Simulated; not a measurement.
# Se4Sn4, PBEsol with spin-orbit coupling: a self-consistent calculation at fixed positions

Program: an electronic-structure code (development build), plane waves with its own PAW datasets. The cell is strained, with displaced atoms. It was generated, and needn't be a real material.

## Input

Lengths are in Å, energies in eV and positions fractional. Keys for the starting density, mixing and convergence are left out.

```yaml
crystal:
  lattice:
    - [11.72587, 0.146053, -0.229742]
    - [0.053771, 4.400768, 0.036424]
    - [-0.089694, 0.038626, 4.388315]
  atoms:
    - { symbol: Se, position: [0.853524, 0.268799, 0.495809] }
    - { symbol: Se, position: [0.645302, 0.740865, 0.968456] }
    - { symbol: Se, position: [0.356397, 0.254065, 0.021728] }
    - { symbol: Se, position: [0.139982, 0.748522, 0.501611] }
    - { symbol: Sn, position: [0.111001, 0.25848, 0.077013] }
    - { symbol: Sn, position: [0.381962, 0.7565, 0.609728] }
    - { symbol: Sn, position: [0.619476, 0.262042, 0.398018] }
    - { symbol: Sn, position: [0.879468, 0.757041, 0.899294] }
kpoints:
  mp_grid: { grid: [2, 4, 4], shift: [0.0, 0.0, 0.5] }
magnetization:
  noncollinear: true
  spin_orbit: true
scf:
  occupations: { method: fermi_dirac }
hamiltonian:
  pseudopotentials: { kind: paw_fr }
  xc: pbesol
basis:
  ecutwfc: 420
```

## Result

- Free energy: -45508.0224 eV per cell, -5688.5028 eV per atom (its zero depends on the PAW datasets)
- Energy extrapolated to zero smearing: -45508.0176 eV per cell
- Valence electrons: 120
- k-points at the start of the run: 16
- Spin: spinor wavefunctions, with every site's spin moment under 0.01 μB

Electrons near each atom are the smooth valence density's integral over a sphere (radii in Å: Se 1.40, Sn 1.40). The spheres may overlap, only waves up to 11 Å⁻¹ are summed, and the values aren't ionic charges.

| Atom | Electrons |
|---|---|
| Se 1 | 14.93 |
| Se 2 | 14.91 |
| Se 3 | 14.88 |
| Se 4 | 14.88 |
| Sn 5 | 11.98 |
| Sn 6 | 12.00 |
| Sn 7 | 12.02 |
| Sn 8 | 12.04 |

Long-wave Fourier components of the smooth valence density, as its integral over the cell times exp(-iG·r), in electrons:

| h k l | d, Å | Re | Im |
|---|---|---|---|
| 1 0 0 | 11.716 | 0.51 | 1.17 |
| 2 0 0 | 5.858 | -8.79 | -0.04 |
| 0 1 0 | 4.399 | -3.22 | 0.11 |
| 0 0 1 | 4.385 | 0.86 | 2.30 |
| 1 0 -1 | 4.162 | -5.41 | -0.56 |
| 1 1 0 | 4.153 | -0.07 | -1.46 |
| 1 -1 0 | 4.085 | -0.29 | -1.71 |
| 1 0 1 | 4.054 | -8.76 | -0.88 |
| 3 0 0 | 3.905 | 1.22 | -2.92 |
| 2 0 -1 | 3.580 | 17.1 | 0.57 |
| 2 1 0 | 3.561 | 10.7 | 0.84 |
| 2 -1 0 | 3.476 | -9.51 | 1.27 |
| 2 0 1 | 3.445 | -15.8 | -0.37 |
| 0 1 1 | 3.134 | -22.5 | 0.35 |

This state isn't known to be the ground state.
